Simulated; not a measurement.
# Ge2Nd2Co2, PBE: a self-consistent calculation at fixed positions

Program: an electronic-structure code (development build), plane waves with its own PAW datasets. The cell is strained, with displaced atoms. It was generated, and needn't be a real material.

## Input

Lengths are in Å, energies in eV and positions fractional. Keys for the starting density, mixing and convergence are left out.

```yaml
crystal:
  lattice:
    - [4.15366, -0.03874, -0.092104]
    - [-0.03874, 4.102677, -0.032022]
    - [-0.150948, -0.052481, 6.89763]
  atoms:
    - { symbol: Ge, position: [0.034774, 0.535126, 0.833735] }
    - { symbol: Ge, position: [0.533027, 0.993091, 0.175692] }
    - { symbol: Nd, position: [0.025801, 0.468609, 0.324374] }
    - { symbol: Nd, position: [0.519559, 0.990612, 0.721405] }
    - { symbol: Co, position: [0.007134, 0.992727, 0.001448] }
    - { symbol: Co, position: [0.532843, 0.486655, 0.020472] }
kpoints:
  mp_grid: { grid: [4, 5, 3], shift: [0.5, 0.0, 0.0] }
magnetization:
  spin_polarized: false
scf:
  occupations: { method: fermi_dirac }
  lower_state_search: "off"
hamiltonian:
  pseudopotentials: { kind: paw }
  xc: pbe
basis:
  ecutwfc: 420
```

## Result

- Free energy: -33504.1487 eV per cell, -5584.0248 eV per atom (its zero depends on the PAW datasets)
- Energy extrapolated to zero smearing: -33503.5421 eV per cell
- Valence electrons: 90
- k-points at the start of the run: 30
- Spin: not polarised

Electrons near each atom are the smooth valence density's integral over a sphere (radii in Å: Ge 1.40, Nd 1.40, Co 1.39). The spheres may overlap, only waves up to 11 Å⁻¹ are summed, and the values aren't ionic charges.

| Atom | Electrons |
|---|---|
| Ge 1 | 13.38 |
| Ge 2 | 13.35 |
| Nd 3 | 11.57 |
| Nd 4 | 11.65 |
| Co 5 | 17.08 |
| Co 6 | 17.00 |

Long-wave Fourier components of the smooth valence density, as its integral over the cell times exp(-iG·r), in electrons:

| h k l | d, Å | Re | Im |
|---|---|---|---|
| 0 0 1 | 6.892 | 36.7 | -1.47 |
| 1 0 0 | 4.150 | 0.20 | 1.87 |
| 0 1 0 | 4.102 | 0.47 | 1.19 |
| 1 0 -1 | 3.627 | -3.46 | -2.59 |
| 0 1 -1 | 3.550 | 5.43 | 3.54 |
| 0 1 1 | 3.500 | -1.80 | -0.70 |
| 1 0 1 | 3.488 | 1.04 | 7.59 |
| 0 0 2 | 3.446 | 3.05 | 0.54 |
| 1 -1 0 | 2.946 | -6.62 | 1.02 |
| 1 1 0 | 2.890 | -5.59 | 4.30 |
| 1 -1 -1 | 2.728 | 15.8 | -2.25 |
| 1 0 -2 | 2.711 | -1.35 | -22.4 |
| 1 1 -1 | 2.706 | 21.9 | 2.44 |
| 1 -1 1 | 2.689 | 20.4 | -6.81 |

This state isn't known to be the ground state.
